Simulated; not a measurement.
# O3PbTi, a composed functional: a self-consistent calculation at fixed positions

Program: an electronic-structure code (development build), plane waves with its own PAW datasets. The cell is strained, with displaced atoms. It was generated, and needn't be a real material.

## Input

Lengths are in Å, energies in eV and positions fractional. Keys for the starting density, mixing and convergence are left out.

```yaml
crystal:
  lattice:
    - [4.03788476, 0.04784495, -0.0346064]
    - [0.04784495, 3.93565042, 0.01635286]
    - [-0.03665322, 0.01732006, 4.13329398]
  atoms:
    - { symbol: O, position: [0.50736288, 0.00434312, 0.61497517] }
    - { symbol: O, position: [0.98498206, 0.50982431, 0.61047059] }
    - { symbol: O, position: [0.49548911, 0.49651363, 0.1281267] }
    - { symbol: Pb, position: [0.99580048, 0.00501471, 0.99523114] }
    - { symbol: Ti, position: [0.48302833, 0.50472206, 0.53319344] }
kpoints:
  mp_grid: { grid: [3, 3, 3], shift: [0, 0, 0] }
magnetization:
  spin_polarized: false
scf:
  occupations: { method: fermi_dirac }
hamiltonian:
  pseudopotentials: { kind: paw }
  xc: { exchange: pbe, correlation: pbe, exx: { coeff: 0.163 } }
basis:
  ecutwfc: 420
```

## Result

The hybrid ran on the mesh above. Its free energy and density were then corrected to a 5×5×4 mesh, by adding the change that a PBE run showed between the two meshes.

- Free energy: -16112.1761 eV per cell, -3222.4352 eV per atom (its zero depends on the PAW datasets)
- Valence electrons: 44
- k-points at the start of the run: 14
- Spin: not polarised

Electrons near each atom are the smooth valence density's integral over a sphere (radii in Å: O 0.95, Pb 1.40, Ti 1.40). The spheres may overlap, only waves up to 11 Å⁻¹ are summed, and the values aren't ionic charges.

| Atom | Electrons |
|---|---|
| O 1 | 5.72 |
| O 2 | 5.69 |
| O 3 | 5.77 |
| Pb 4 | 11.79 |
| Ti 5 | 12.09 |

Long-wave Fourier components of the smooth valence density, as the integral over the cell of the density times exp(-iG·r), in electrons:

| h k l | d, Å | Re | Im |
|---|---|---|---|
| 0 0 1 | 4.133 | -3.31 | 5.08 |
| 1 0 0 | 4.037 | -4.29 | -0.09 |
| 0 1 0 | 3.935 | -4.31 | 0.02 |
| 1 0 -1 | 2.913 | 11.2 | -1.53 |
| 1 0 1 | 2.863 | 10.4 | 2.18 |
| 0 1 1 | 2.862 | 10.7 | 1.44 |
| 1 1 0 | 2.852 | 9.49 | 0.89 |
| 0 1 -1 | 2.837 | 11.0 | -2.63 |
| 1 -1 0 | 2.784 | 9.26 | 0.74 |
| 1 1 -1 | 2.354 | 8.21 | 5.76 |
| 1 1 1 | 2.341 | 8.02 | -6.62 |
| 1 -1 -1 | 2.329 | 7.86 | 6.08 |
| 1 -1 1 | 2.290 | 8.00 | -6.05 |
| 0 0 2 | 2.066 | 9.85 | -11.2 |

This state isn't known to be the ground state.
